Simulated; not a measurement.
# C2NH7, BLYP: a self-consistent calculation at fixed positions

Program: an electronic-structure code (development build), plane waves with its own PAW datasets. The system is an isolated atom, molecule or cluster in a periodic box.

## Input

Lengths are in Å, energies in eV and positions fractional. Keys for the starting density, mixing and convergence are left out.

```yaml
crystal:
  lattice:
    - [11.166442, 0.0, 0.0]
    - [0.0, 12.278074, 0.0]
    - [0.0, 0.0, 11.863555]
  atoms:
    - { symbol: C, position: [0.508160065, 0.60140765, 0.543274689] }
    - { symbol: C, position: [0.482988214, 0.474693918, 0.544373456] }
    - { symbol: "N", position: [0.479701898, 0.445580666, 0.416913378] }
    - { symbol: H, position: [0.467961788, 0.638270291, 0.474175986] }
    - { symbol: H, position: [0.6022597, 0.618181542, 0.541457561] }
    - { symbol: H, position: [0.489876827, 0.624295465, 0.625631274] }
    - { symbol: H, position: [0.3977403, 0.457412376, 0.581760854] }
    - { symbol: H, position: [0.552025943, 0.443832786, 0.584821086] }
    - { symbol: H, position: [0.460289646, 0.361729709, 0.416685919] }
    - { symbol: H, position: [0.417738134, 0.493217774, 0.374368726] }
kpoints:
  mp_grid: { grid: [1, 1, 1], shift: [0.0, 0.0, 0.0] }
magnetization:
  spin_polarized: false
scf:
  occupations: { method: fermi_dirac }
  lower_state_search: "off"
hamiltonian:
  pseudopotentials: { kind: paw }
  xc: blyp
basis:
  ecutwfc: 420
```

## Result

- Free energy: -1001.0181 eV per cell, -100.1018 eV per atom (its zero depends on the PAW datasets)
- Energy extrapolated to zero smearing: -1001.0181 eV per cell
- Valence electrons: 20
- k-points at the start of the run: 1
- Spin: not polarised

Electrons near each atom are the smooth valence density's integral over a sphere (radii in Å: C 1.06, N 1.02, H 0.66). The spheres may overlap, only waves up to 11 Å⁻¹ are summed, and the values aren't ionic charges.

| Atom | Electrons |
|---|---|
| C 1 | 4.70 |
| C 2 | 4.64 |
| N 3 | 5.30 |
| H 4 | 0.94 |
| H 5 | 0.91 |
| H 6 | 0.95 |
| H 7 | 0.92 |
| H 8 | 1.03 |
| H 9 | 0.91 |
| H 10 | 0.93 |

Long-wave Fourier components of the smooth valence density, as its integral over the cell times exp(-iG·r), in electrons:

| h k l | d, Å | Re | Im |
|---|---|---|---|
| 0 1 0 | 12.278 | -17.0 | 0.77 |
| 0 0 1 | 11.864 | -17.4 | 0.18 |
| 1 0 0 | 11.166 | -18.6 | -1.38 |
| 0 1 1 | 8.532 | 13.0 | -0.86 |
| 0 1 -1 | 8.532 | 16.7 | -0.88 |
| 1 1 0 | 8.261 | 15.1 | 0.62 |
| 1 -1 0 | 8.261 | 16.7 | 2.03 |
| 1 0 1 | 8.131 | 15.7 | 0.97 |
| 1 0 -1 | 8.131 | 16.9 | 1.22 |
| 1 1 1 | 6.779 | -10.9 | -0.28 |
| 1 1 -1 | 6.779 | -15.4 | -0.25 |
| 1 -1 1 | 6.779 | -15.9 | -1.95 |
| 1 -1 -1 | 6.779 | -13.2 | -1.77 |
| 0 2 0 | 6.139 | 10.1 | -0.01 |

This state isn't known to be the ground state.
